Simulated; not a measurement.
# La12Ge12Br8, r2SCAN: a self-consistent calculation at fixed positions

Program: an electronic-structure code (development build), plane waves with its own PAW datasets. The cell is a slab in vacuum. It was generated, and needn't be a real material.

## Input

Lengths are in Å, energies in eV and positions fractional. Keys for the starting density, mixing and convergence are left out.

```yaml
crystal:
  lattice:
    - [9.341756, 0.0, 0.0]
    - [-0.080332, 11.522193, 0.0]
    - [0.0, 0.0, 18.430008]
  atoms:
    - { symbol: La, position: [0.335652, 0.866702, 0.020487] }
    - { symbol: La, position: [0.213046, 0.008593, 0.233181] }
    - { symbol: La, position: [0.590786, 0.212681, 0.095177] }
    - { symbol: La, position: [0.47269, 0.345764, 0.307285] }
    - { symbol: Ge, position: [0.102525, 0.809202, 0.136909] }
    - { symbol: Ge, position: [0.989248, 0.951727, 0.351252] }
    - { symbol: Ge, position: [0.708424, 0.404931, 0.182591] }
    - { symbol: Ge, position: [0.588179, 0.548344, 0.400876] }
    - { symbol: La, position: [0.834765, 0.963389, 0.200013] }
    - { symbol: La, position: [0.713937, 0.10072, 0.403847] }
    - { symbol: La, position: [0.976652, 0.259472, 0.13785] }
    - { symbol: La, position: [0.86633, 0.403532, 0.346076] }
    - { symbol: La, position: [0.750958, 0.514588, 0.039802] }
    - { symbol: La, position: [0.651413, 0.650062, 0.251913] }
    - { symbol: La, position: [0.186471, 0.560167, 0.084746] }
    - { symbol: La, position: [0.060969, 0.70529, 0.292274] }
    - { symbol: Ge, position: [0.88199, 0.707701, 0.133473] }
    - { symbol: Ge, position: [0.766797, 0.848624, 0.343869] }
    - { symbol: Ge, position: [0.93788, 0.512073, 0.190615] }
    - { symbol: Ge, position: [0.824176, 0.655514, 0.404722] }
    - { symbol: Br, position: [0.5185, 0.970318, 0.148502] }
    - { symbol: Br, position: [0.405867, 0.11348, 0.358881] }
    - { symbol: Br, position: [0.305785, 0.25372, 0.176866] }
    - { symbol: Br, position: [0.183483, 0.388875, 0.393549] }
    - { symbol: Ge, position: [0.090133, 0.008904, 0.077776] }
    - { symbol: Ge, position: [0.965459, 0.14837, 0.290995] }
    - { symbol: Ge, position: [0.846102, 0.067544, 0.03648] }
    - { symbol: Ge, position: [0.734214, 0.207051, 0.244865] }
    - { symbol: Br, position: [0.494204, 0.674364, 0.091177] }
    - { symbol: Br, position: [0.376789, 0.814292, 0.305481] }
    - { symbol: Br, position: [0.438981, 0.405635, 0.025844] }
    - { symbol: Br, position: [0.312294, 0.548697, 0.229259] }
kpoints:
  mp_grid: { grid: [2, 2, 1], shift: [0.0, 0.5, 0.0] }
magnetization:
  spin_polarized: false
scf:
  occupations: { method: fermi_dirac, width: 0.1395 }
  lower_state_search: "off"
hamiltonian:
  pseudopotentials: { kind: paw }
  xc: r2scan
basis:
  ecutwfc: 500
```

## Result

- Free energy: -149183.4485 eV per cell, -4661.9828 eV per atom (its zero depends on the PAW datasets)
- Energy extrapolated to zero smearing: -149182.8945 eV per cell
- Valence electrons: 356
- k-points at the start of the run: 2
- Spin: not polarised

Electrons near each atom are the smooth valence density's integral over a sphere (radii in Å: La 1.40, Ge 1.40, Br 1.40). The spheres may overlap, only waves up to 11 Å⁻¹ are summed, and the values aren't ionic charges.

| Atom | Electrons |
|---|---|
| La 1 | 8.18 |
| La 2 | 8.21 |
| La 3 | 8.22 |
| La 4 | 8.17 |
| Ge 5 | 13.16 |
| Ge 6 | 13.07 |
| Ge 7 | 13.21 |
| Ge 8 | 12.81 |
| La 9 | 8.27 |
| La 10 | 8.19 |
| La 11 | 8.25 |
| La 12 | 8.18 |
| La 13 | 8.18 |
| La 14 | 8.20 |
| La 15 | 8.16 |
| La 16 | 8.17 |
| Ge 17 | 13.09 |
| Ge 18 | 13.08 |
| Ge 19 | 13.14 |
| Ge 20 | 12.92 |
| Br 21 | 6.16 |
| Br 22 | 6.18 |
| Br 23 | 6.18 |
| Br 24 | 6.09 |
| Ge 25 | 13.03 |
| Ge 26 | 13.18 |
| Ge 27 | 12.82 |
| Ge 28 | 13.22 |
| Br 29 | 6.18 |
| Br 30 | 6.13 |
| Br 31 | 6.17 |
| Br 32 | 6.19 |

Long-wave Fourier components of the smooth valence density, as the integral over the cell of the density times exp(-iG·r), in electrons:

| h k l | d, Å | Re | Im |
|---|---|---|---|
| 0 0 1 | 18.430 | 49.9 | -251 |
| 0 1 0 | 11.522 | 2.91 | 7.42 |
| 0 1 1 | 9.770 | 10.9 | -3.14 |
| 0 1 -1 | 9.770 | 6.89 | -0.62 |
| 1 0 0 | 9.341 | 45.0 | 61.8 |
| 0 0 2 | 9.215 | -53.6 | -23.1 |
| 1 0 1 | 8.332 | 58.4 | -56.8 |
| 1 0 -1 | 8.332 | -34.3 | 20.9 |
| 1 -1 0 | 7.281 | 20.2 | -33.9 |
| 1 1 0 | 7.232 | 42.6 | 1.02 |
| 0 1 2 | 7.197 | -1.72 | 12.3 |
| 0 1 -2 | 7.197 | 2.40 | 8.50 |
| 1 -1 1 | 6.772 | -48.5 | -19.7 |
| 1 -1 -1 | 6.772 | 3.87 | 2.65 |

This state isn't known to be the ground state.
